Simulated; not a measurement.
# Sn4Pd4, a composed functional: a self-consistent calculation at fixed positions

Program: an electronic-structure code (development build), plane waves with its own PAW datasets. The cell is disordered. It was generated, and needn't be a real material.

## Input

Lengths are in Å, energies in eV and positions fractional. Keys for the starting density, mixing and convergence are left out.

```yaml
crystal:
  lattice:
    - [6.464087, -0.604467, -0.178197]
    - [0.00697, 5.34315, -2.062829]
    - [-0.094961, 0.586249, 4.654685]
  atoms:
    - { symbol: Sn, position: [0.59743, 0.171347, 0.723223] }
    - { symbol: Sn, position: [0.584354, 0.576053, 0.490478] }
    - { symbol: Sn, position: [0.840123, 0.189276, 0.2535] }
    - { symbol: Sn, position: [0.506617, 0.828163, 0.058773] }
    - { symbol: Pd, position: [0.961991, 0.951852, 0.684304] }
    - { symbol: Pd, position: [0.253977, 0.306665, 0.018961] }
    - { symbol: Pd, position: [0.160396, 0.534215, 0.575207] }
    - { symbol: Pd, position: [0.924094, 0.628231, 0.063127] }
kpoints:
  mp_grid: { grid: [3, 3, 4], shift: [0.0, 0.5, 0.0] }
magnetization:
  spin_polarized: false
scf:
  occupations: { method: fermi_dirac }
  lower_state_search: "off"
hamiltonian:
  pseudopotentials: { kind: paw }
  xc: { exchange: r2scan, correlation: pbe }
basis:
  ecutwfc: 500
```

## Result

- Free energy: -52092.6195 eV per cell, -6511.5774 eV per atom (its zero depends on the PAW datasets)
- Energy extrapolated to zero smearing: -52092.5498 eV per cell
- Valence electrons: 128
- k-points at the start of the run: 19
- Spin: not polarised

Electrons near each atom are the smooth valence density's integral over a sphere (radii in Å: Sn 1.40, Pd 1.40). The spheres may overlap, only waves up to 11 Å⁻¹ are summed, and the values aren't ionic charges.

| Atom | Electrons |
|---|---|
| Sn 1 | 12.36 |
| Sn 2 | 12.32 |
| Sn 3 | 12.34 |
| Sn 4 | 12.28 |
| Pd 5 | 17.24 |
| Pd 6 | 17.21 |
| Pd 7 | 17.23 |
| Pd 8 | 17.17 |

Long-wave Fourier components of the smooth valence density, as its integral over the cell times exp(-iG·r), in electrons:

| h k l | d, Å | Re | Im |
|---|---|---|---|
| 1 0 0 | 6.455 | 12.6 | 5.06 |
| 0 1 0 | 5.535 | -11.7 | -0.76 |
| 0 0 1 | 4.540 | 6.46 | 8.14 |
| 1 -1 0 | 4.409 | 4.41 | 13.0 |
| 0 1 -1 | 4.031 | 5.36 | -12.9 |
| 1 1 0 | 4.021 | -7.81 | 21.2 |
| 1 0 -1 | 3.861 | -6.70 | -6.22 |
| 1 0 1 | 3.582 | 5.55 | -2.43 |
| 1 1 -1 | 3.424 | -9.89 | -13.6 |
| 1 -1 1 | 3.414 | 6.84 | -0.69 |
| 2 0 0 | 3.228 | 12.4 | -3.27 |
| 0 1 1 | 3.150 | 4.43 | 6.31 |
| 1 -1 -1 | 2.960 | -5.19 | -11.2 |
| 2 -1 0 | 2.908 | 15.8 | -13.5 |

This state isn't known to be the ground state.
